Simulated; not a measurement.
# Si2Os2Nd, r2SCAN +U: a self-consistent calculation at fixed positions

Program: an electronic-structure code (development build), plane waves with its own PAW datasets. The cell matches entry 1538246 of the Crystallography Open Database, at 0.997 times its volume per atom.

## Input

Lengths are in Å, energies in eV and positions fractional. Keys for the starting density, mixing and convergence are left out.

```yaml
crystal:
  lattice:
    - [0.0, 4.15918, 0.0]
    - [4.15918, 0.0, 0.0]
    - [2.07959, 2.07959, -4.934075]
  atoms:
    - { symbol: Si, position: [0.375, 0.375, 0.25] }
    - { symbol: Si, position: [0.625, 0.625, 0.75] }
    - { symbol: Os, position: [0.75, 0.25, 0.5] }
    - { symbol: Os, position: [0.25, 0.75, 0.5] }
    - { symbol: Nd, position: [0.0, 0.0, 0.0] }
kpoints:
  mp_grid: { grid: [5, 5, 4], shift: [0.0, 0.0, 0.0] }
magnetization:
  spin_polarized: false
scf:
  occupations: { method: fermi_dirac }
hamiltonian:
  pseudopotentials: { kind: paw }
  xc: r2scan
  hubbard:
    projectors: all-electron-ortho-atomic
    sites: [{ species: Nd, l: f, u_eff: 3.12 }]
basis:
  ecutwfc: 500
```

## Result

- Free energy: -31418.2376 eV per cell, -6283.6475 eV per atom (its zero depends on the PAW datasets)
- Energy extrapolated to zero smearing: -31418.1558 eV per cell
- Valence electrons: 54
- k-points at the start of the run: 51 (the crystal's symmetry wasn't imposed)
- Spin: not polarised

Electrons near each atom are the smooth valence density's integral over a sphere (radii in Å: Si 1.40, Os 1.40, Nd 1.40). The spheres may overlap, only waves up to 11 Å⁻¹ are summed, and the values aren't ionic charges.

| Atom | Electrons |
|---|---|
| Si 1 | 4.05 |
| Si 2 | 4.05 |
| Os 3 | 15.12 |
| Os 4 | 15.12 |
| Nd 5 | 11.55 |

Eigenvalues of the Hubbard occupation matrices (for one spin):

- Nd 5 4f: 0.01 0.01 0.01 0.01 0.02 0.66 0.96

Long-wave Fourier components of the smooth valence density, as its integral over the cell times exp(-iG·r), in electrons:

| h k l | d, Å | Re | Im |
|---|---|---|---|
| 0 0 1 | 4.934 | -15.6 | 0.00 |
| 0 1 0 | 3.833 | 5.87 | 0.00 |
| 0 1 1 | 3.833 | 5.87 | 0.00 |
| 1 0 0 | 3.833 | 5.89 | 0.00 |
| 1 0 1 | 3.833 | 5.88 | 0.00 |
| 1 1 1 | 2.941 | -9.48 | 0.00 |
| 1 -1 0 | 2.941 | -9.48 | 0.00 |
| 0 1 2 | 2.580 | 6.17 | 0.00 |
| 0 1 -1 | 2.580 | 6.17 | 0.00 |
| 1 0 2 | 2.580 | 6.20 | 0.00 |
| 1 0 -1 | 2.580 | 6.22 | 0.00 |
| 1 1 0 | 2.526 | 19.9 | 0.00 |
| 1 1 2 | 2.526 | 19.9 | 0.00 |
| 1 -1 1 | 2.526 | 19.9 | 0.00 |

This state isn't known to be the ground state.
